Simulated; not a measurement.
# FeSn2S4, PBE with spin-orbit coupling: a self-consistent calculation at fixed positions

Program: an electronic-structure code (development build), plane waves with its own PAW datasets. The cell is a known structure type with other elements put in, at an estimated volume. It was generated, and needn't be a real material.

## Input

Lengths are in Å, energies in eV and positions fractional. Keys for the starting density, mixing and convergence are left out.

```yaml
crystal:
  lattice:
    - [3.829486, 0.0, 0.0]
    - [-1.914743, 3.316435, 0.0]
    - [0.0, 0.0, 12.634998]
  atoms:
    - { symbol: Fe, position: [0.0, 0.0, 0.5], spin: 4, spin_axis: [0.7771, 0.62425, -0.08016] }
    - { symbol: Sn, position: [0.3333, 0.6667, 0.2092] }
    - { symbol: Sn, position: [0.6667, 0.3333, 0.7908] }
    - { symbol: S, position: [0.3333, 0.6667, 0.8694] }
    - { symbol: S, position: [0.6667, 0.3333, 0.1306] }
    - { symbol: S, position: [0.3333, 0.6667, 0.3927] }
    - { symbol: S, position: [0.6667, 0.3333, 0.6073] }
kpoints:
  mp_grid: { grid: [5, 5, 2], shift: [0.0, 0.0, 0.5] }
magnetization:
  noncollinear: true
  spin_orbit: true
scf:
  occupations: { method: gaussian, width: 0.0194 }
hamiltonian:
  pseudopotentials: { kind: paw_fr }
  xc: pbe
basis:
  ecutwfc: 420
```

## Result

- Free energy: -20141.1563 eV per cell, -2877.3080 eV per atom (its zero depends on the PAW datasets)
- Energy extrapolated to zero smearing: -20141.1559 eV per cell
- Valence electrons: 68
- k-points at the start of the run: 25
- Spin: spinor wavefunctions
- Total spin moment of the cell: about (1.1, -0.5, -3.6) μB

Electrons near each atom are the smooth valence density's integral over a sphere (radii in Å: Fe 1.40, Sn 1.40, S 1.32). The spheres may overlap, only waves up to 11 Å⁻¹ are summed, and the values aren't ionic charges. The spin moments are the program's own, under a smooth weight round each atom that overlaps its neighbours', so an atom can show some of a neighbour's spin and they needn't add up to the total.

| Atom | Electrons | Spin moment (x, y, z), μB |
|---|---|---|
| Fe 1 | 15.06 | 0.88, -0.38, -2.95 |
| Sn 2 | 12.51 | 0.01, 0.00, -0.03 |
| Sn 3 | 12.51 | 0.01, 0.00, -0.03 |
| S 4 | 5.46 | 0.01, 0.00, -0.03 |
| S 5 | 5.46 | 0.01, 0.00, -0.03 |
| S 6 | 5.40 | 0.03, -0.01, -0.10 |
| S 7 | 5.40 | 0.03, -0.01, -0.10 |

Long-wave Fourier components of the smooth valence density, as its integral over the cell times exp(-iG·r), in electrons:

| h k l | d, Å | Re | Im |
|---|---|---|---|
| 0 0 1 | 12.635 | -9.99 | 0.00 |
| 0 0 2 | 6.317 | -4.74 | 0.00 |
| 0 0 3 | 4.212 | -29.9 | 0.00 |
| 0 1 0 | 3.316 | -3.00 | 0.00 |
| 1 0 0 | 3.316 | -3.00 | 0.00 |
| 1 -1 0 | 3.316 | -3.02 | 0.00 |
| 0 1 1 | 3.208 | 0.12 | 0.00 |
| 0 1 -1 | 3.208 | -27.4 | 0.00 |
| 1 0 1 | 3.208 | -27.4 | 0.00 |
| 1 0 -1 | 3.208 | 0.12 | 0.00 |
| 1 -1 1 | 3.208 | 0.14 | 0.00 |
| 1 -1 -1 | 3.208 | -27.4 | 0.00 |
| 0 0 4 | 3.159 | 9.37 | 0.00 |
| 0 1 2 | 2.936 | 16.0 | 0.00 |

This state isn't known to be the ground state.
